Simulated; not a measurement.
# As, PBE: a self-consistent calculation at fixed positions

Program: an electronic-structure code (development build), plane waves with its own PAW datasets. The system is an isolated atom, molecule or cluster in a periodic box.

## Input

Lengths are in Å, energies in eV and positions fractional. Keys for the starting density, mixing and convergence are left out.

```yaml
crystal:
  lattice:
    - [9.481323, 0.0, 0.0]
    - [0.0, 5.758485, 0.0]
    - [0.0, 0.0, 5.556006]
  atoms:
    - { symbol: As, position: [0.648567, 0.444799, 0.997633] }
kpoints:
  mp_grid: { grid: [1, 1, 1], shift: [0.0, 0.0, 0.0] }
magnetization:
  spin_polarized: false
scf:
  occupations: { method: fermi_dirac }
  lower_state_search: "off"
hamiltonian:
  pseudopotentials: { kind: paw }
  xc: pbe
basis:
  ecutwfc: 420
```

## Result

- Free energy: -4851.6958 eV per cell, -4851.6958 eV per atom (its zero depends on the PAW datasets)
- Energy extrapolated to zero smearing: -4851.4910 eV per cell
- Valence electrons: 15
- k-points at the start of the run: 1
- Spin: not polarised

Electrons near each atom are the smooth valence density's integral over a sphere (radii in Å: As 1.40). The spheres may overlap, only waves up to 11 Å⁻¹ are summed, and the values aren't ionic charges.

| Atom | Electrons |
|---|---|
| As 1 | 13.45 |

Long-wave Fourier components of the smooth valence density, as its integral over the cell times exp(-iG·r), in electrons:

| h k l | d, Å | Re | Im |
|---|---|---|---|
| 1 0 0 | 9.481 | -8.45 | 11.4 |
| 0 1 0 | 5.758 | -12.4 | -4.47 |
| 0 0 1 | 5.556 | 13.1 | 0.19 |
| 1 1 0 | 4.922 | 10.5 | -6.95 |
| 1 -1 0 | 4.922 | 3.60 | -12.0 |
| 1 0 1 | 4.794 | -7.57 | 9.91 |
| 1 0 -1 | 4.794 | -7.27 | 10.1 |
| 2 0 0 | 4.741 | -3.59 | -11.8 |
| 0 1 1 | 3.998 | -10.9 | -4.13 |
| 0 1 -1 | 3.998 | -11.0 | -3.80 |
| 1 1 1 | 3.684 | 9.44 | -6.07 |
| 1 1 -1 | 3.684 | 9.25 | -6.35 |
| 1 -1 1 | 3.684 | 3.37 | -10.7 |
| 1 -1 -1 | 3.684 | 3.05 | -10.8 |

This state isn't known to be the ground state.
